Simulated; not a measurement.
# Se4Ta2, a composed functional: a self-consistent calculation at fixed positions

Program: an electronic-structure code (development build), plane waves with its own PAW datasets. The cell is a known structure type with other elements put in, at an estimated volume. It was generated, and needn't be a real material.

## Input

Lengths are in Å, energies in eV and positions fractional. Keys for the starting density, mixing and convergence are left out.

```yaml
crystal:
  lattice:
    - [1.750387, 3.031759, 0.0]
    - [-1.750387, 3.031759, 0.0]
    - [0.0, 0.0, 19.077964]
  atoms:
    - { symbol: Se, position: [0.0, 0.0, 0.1648] }
    - { symbol: Se, position: [0.0, 0.0, 0.3352] }
    - { symbol: Se, position: [0.0, 0.0, 0.6648] }
    - { symbol: Se, position: [0.0, 0.0, 0.8352] }
    - { symbol: Ta, position: [0.6667, 0.6666, 0.25] }
    - { symbol: Ta, position: [0.3333, 0.3334, 0.75] }
kpoints:
  mp_grid: { grid: [4, 4, 1], shift: [0, 0, 0] }
magnetization:
  spin_polarized: false
scf:
  occupations: { method: fermi_dirac }
hamiltonian:
  pseudopotentials: { kind: paw }
  xc: { exchange: pbesol, correlation: pbesol, exx: { coeff: 0.378 } }
basis:
  ecutwfc: 420
```

## Result

The hybrid ran on the mesh above. Its free energy and density were then corrected to a 6×6×1 mesh, by adding the change that a PBEsol run showed between the two meshes.

- Free energy: -41501.4784 eV per cell, -6916.9131 eV per atom (its zero depends on the PAW datasets)
- Valence electrons: 90
- k-points at the start of the run: 7
- Spin: not polarised

Electrons near each atom are the smooth valence density's integral over a sphere (radii in Å: Se 1.40, Ta 1.40). The spheres may overlap, only waves up to 11 Å⁻¹ are summed, and the values aren't ionic charges.

| Atom | Electrons |
|---|---|
| Se 1 | 15.19 |
| Se 2 | 15.19 |
| Se 3 | 15.19 |
| Se 4 | 15.19 |
| Ta 5 | 11.14 |
| Ta 6 | 11.14 |

Long-wave Fourier components of the smooth valence density, as its integral over the cell times exp(-iG·r), in electrons:

| h k l | d, Å | Re | Im |
|---|---|---|---|
| 0 0 2 | 9.539 | -53.2 | 0.00 |
| 0 0 4 | 4.769 | -10.1 | 0.00 |
| 0 0 6 | 3.180 | 31.3 | 0.00 |
| 0 1 0 | 3.032 | 37.4 | 0.00 |
| 1 1 0 | 3.032 | 37.4 | 0.00 |
| 1 0 0 | 3.032 | 37.4 | 0.00 |
| 0 1 1 | 2.994 | 11.2 | 0.00 |
| 0 1 -1 | 2.994 | -11.2 | 0.00 |
| 1 1 1 | 2.994 | -11.2 | 0.00 |
| 1 1 -1 | 2.994 | 11.2 | 0.00 |
| 1 0 1 | 2.994 | 11.2 | 0.00 |
| 1 0 -1 | 2.994 | -11.2 | 0.00 |
| 0 1 2 | 2.889 | -14.3 | 0.00 |
| 0 1 -2 | 2.889 | -14.3 | 0.00 |

This state isn't known to be the ground state.
